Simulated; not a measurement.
# AuCs2F6Mo, r2SCAN +U: a self-consistent calculation at fixed positions

Program: an electronic-structure code (development build), plane waves with its own PAW datasets. The cell is a known structure type with other elements put in, at an estimated volume. It was generated, and needn't be a real material.

## Input

Lengths are in Å, energies in eV and positions fractional. Keys for the starting density, mixing and convergence are left out.

```yaml
crystal:
  lattice:
    - [0.0, 4.604935, 4.604935]
    - [4.604935, 0.0, 4.604935]
    - [4.604935, 4.604935, 0.0]
  atoms:
    - { symbol: Au, position: [0.5, 0.5, 0.5] }
    - { symbol: Cs, position: [0.25, 0.25, 0.25] }
    - { symbol: Cs, position: [0.75, 0.75, 0.75] }
    - { symbol: F, position: [0.782, 0.218, 0.218] }
    - { symbol: F, position: [0.218, 0.782, 0.218] }
    - { symbol: F, position: [0.218, 0.782, 0.782] }
    - { symbol: F, position: [0.782, 0.218, 0.782] }
    - { symbol: F, position: [0.218, 0.218, 0.782] }
    - { symbol: F, position: [0.782, 0.782, 0.218] }
    - { symbol: Mo, position: [0.0, 0.0, 0.0], spin: 2.0 }
kpoints:
  mp_grid: { grid: [4, 4, 4], shift: [0.0, 0.0, 0.0] }
magnetization:
  spin_polarized: true
scf:
  occupations: { method: cold, width: 0.1939 }
  lower_state_search: "off"
hamiltonian:
  pseudopotentials: { kind: paw }
  xc: r2scan
  hubbard:
    projectors: all-electron-ortho-atomic
    sites: [{ l: d, u_eff: 3.39, site: 9 }]
    double_counting: amf
basis:
  ecutwfc: 500
```

## Result

- Free energy: -34368.7025 eV per cell, -3436.8703 eV per atom (its zero depends on the PAW datasets)
- Energy extrapolated to zero smearing: -34368.7025 eV per cell
- Valence electrons: 93
- k-points at the start of the run: 36 (the crystal's symmetry wasn't imposed)
- Spin: collinear
- Total spin moment of the cell: about 1.0 μB

Electrons near each atom are the smooth valence density's integral over a sphere (radii in Å: Au 1.40, Cs 1.40, F 0.96, Mo 1.40). The spheres may overlap, only waves up to 11 Å⁻¹ are summed, and the values aren't ionic charges. The spin moments are the program's own, from other spheres that don't overlap.

| Atom | Electrons | Spin moment, μB |
|---|---|---|
| Au 1 | 17.47 | 0.00 |
| Cs 2 | 6.68 | 0.00 |
| Cs 3 | 6.68 | 0.00 |
| F 4 | 6.75 | 0.00 |
| F 5 | 6.75 | 0.06 |
| F 6 | 6.75 | 0.00 |
| F 7 | 6.75 | 0.06 |
| F 8 | 6.75 | 0.00 |
| F 9 | 6.75 | 0.00 |
| Mo 10 | 12.99 | 0.53 |

Eigenvalues of the Hubbard occupation matrices (spin up; spin down):

- Mo 10 4d: 0.12 0.21 0.23 0.98 0.98; 0.12 0.12 0.22 0.23 0.99

Long-wave Fourier components of the smooth valence density, as its integral over the cell times exp(-iG·r), in electrons:

| h k l | d, Å | Re | Im |
|---|---|---|---|
| 0 0 1 | 5.317 | 2.96 | 0.00 |
| 0 1 0 | 5.317 | 2.96 | 0.00 |
| 1 0 0 | 5.317 | 2.96 | 0.00 |
| 1 1 1 | 5.317 | 2.96 | 0.00 |
| 0 1 1 | 4.605 | 28.7 | 0.00 |
| 1 0 1 | 4.605 | 28.7 | 0.00 |
| 1 1 0 | 4.605 | 28.7 | 0.00 |
| 1 2 1 | 3.256 | 18.1 | 0.00 |
| 2 1 1 | 3.256 | 18.1 | 0.00 |
| 0 1 -1 | 3.256 | 18.1 | 0.00 |
| 1 0 -1 | 3.256 | 18.1 | 0.00 |
| 1 1 2 | 3.256 | 18.1 | 0.00 |
| 1 -1 0 | 3.256 | 18.1 | 0.00 |
| 0 1 2 | 2.777 | -5.76 | 0.00 |

This state isn't known to be the ground state.
